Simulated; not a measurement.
# Gd2Mg6Y2Cl, a composed functional: a self-consistent calculation at fixed positions

Program: an electronic-structure code (development build), plane waves with its own PAW datasets. The cell is a stack of two films. It was generated, and needn't be a real material.

## Input

Lengths are in Å, energies in eV and positions fractional. Keys for the starting density, mixing and convergence are left out.

```yaml
crystal:
  lattice:
    - [5.319537, -0.007466, -0.028039]
    - [2.653302, 4.557117, -0.039371]
    - [-0.069319, -0.07237, 13.229032]
  atoms:
    - { symbol: Gd, position: [0.851107, 0.342344, 0.122608], spin: 7.0 }
    - { symbol: Gd, position: [0.179274, 0.669466, 0.447776], spin: -7.0 }
    - { symbol: Mg, position: [0.531854, 0.010937, 0.30325], spin: 0.0 }
    - { symbol: Mg, position: [0.849513, 0.341986, 0.621846], spin: 0.0 }
    - { symbol: Mg, position: [0.165066, 0.654812, 0.209481], spin: 0.0 }
    - { symbol: Mg, position: [0.53093, 0.007022, 0.542095], spin: 0.0 }
    - { symbol: Mg, position: [0.502532, 0.015919, 0.041384], spin: 0.0 }
    - { symbol: Mg, position: [0.830596, 0.338372, 0.363367], spin: 0.0 }
    - { symbol: "Y", position: [0.279423, 0.63915, 0.706649], spin: 0.0 }
    - { symbol: "Y", position: [0.94161, 0.34554, 0.877058], spin: 0.0 }
    - { symbol: Cl, position: [0.266159, 0.681278, 0.951721], spin: 0.0 }
kpoints:
  mp_grid: { grid: [4, 4, 2], shift: [0.0, 0.5, 0.0] }
magnetization:
  spin_polarized: true
scf:
  occupations: { method: fermi_dirac, width: 0.0117 }
hamiltonian:
  pseudopotentials: { kind: paw }
  xc: { exchange: { rpw86: 0.84, slater: 0.16 }, correlation: lyp }
basis:
  ecutwfc: 420
```

## Result

- Free energy: -39027.2012 eV per cell, -3547.9274 eV per atom (its zero depends on the PAW datasets)
- Energy extrapolated to zero smearing: -39027.1984 eV per cell
- Valence electrons: 125
- k-points at the start of the run: 16
- Spin: collinear
- Total spin moment of the cell: about 0.7 μB

Electrons near each atom are the smooth valence density's integral over a sphere (radii in Å: Gd 1.40, Mg 1.40, Y 1.40, Cl 1.28). The spheres may overlap, only waves up to 11 Å⁻¹ are summed, and the values aren't ionic charges. The spin moments are the program's own, from other spheres that don't overlap.

| Atom | Electrons | Spin moment, μB |
|---|---|---|
| Gd 1 | 15.76 | 7.14 |
| Gd 2 | 15.73 | -7.05 |
| Mg 3 | 8.86 | 0.01 |
| Mg 4 | 8.94 | 0.01 |
| Mg 5 | 8.93 | 0.02 |
| Mg 6 | 8.89 | 0.00 |
| Mg 7 | 8.90 | 0.01 |
| Mg 8 | 8.94 | 0.00 |
| Y 9 | 8.81 | 0.02 |
| Y 10 | 8.79 | 0.17 |
| Cl 11 | 6.16 | 0.02 |

Long-wave Fourier components of the smooth valence density, as its integral over the cell times exp(-iG·r), in electrons:

| h k l | d, Å | Re | Im |
|---|---|---|---|
| 0 0 1 | 13.228 | -7.04 | -17.5 |
| 0 0 2 | 6.614 | 9.98 | -6.38 |
| 1 0 0 | 4.601 | 7.66 | -0.87 |
| 1 1 0 | 4.589 | 8.58 | -6.05 |
| 0 1 0 | 4.561 | -14.1 | -4.25 |
| 0 0 3 | 4.409 | 0.92 | -4.54 |
| 1 1 -1 | 4.356 | -8.64 | -17.1 |
| 1 0 -1 | 4.350 | -2.68 | 5.11 |
| 1 0 1 | 4.341 | 7.79 | 4.72 |
| 0 1 -1 | 4.326 | 0.48 | -5.63 |
| 1 1 1 | 4.316 | 0.81 | -9.47 |
| 0 1 1 | 4.297 | -1.69 | -13.3 |
| 1 1 -2 | 3.797 | 1.18 | 0.80 |
| 1 0 -2 | 3.783 | -15.7 | -4.05 |

This state isn't known to be the ground state.
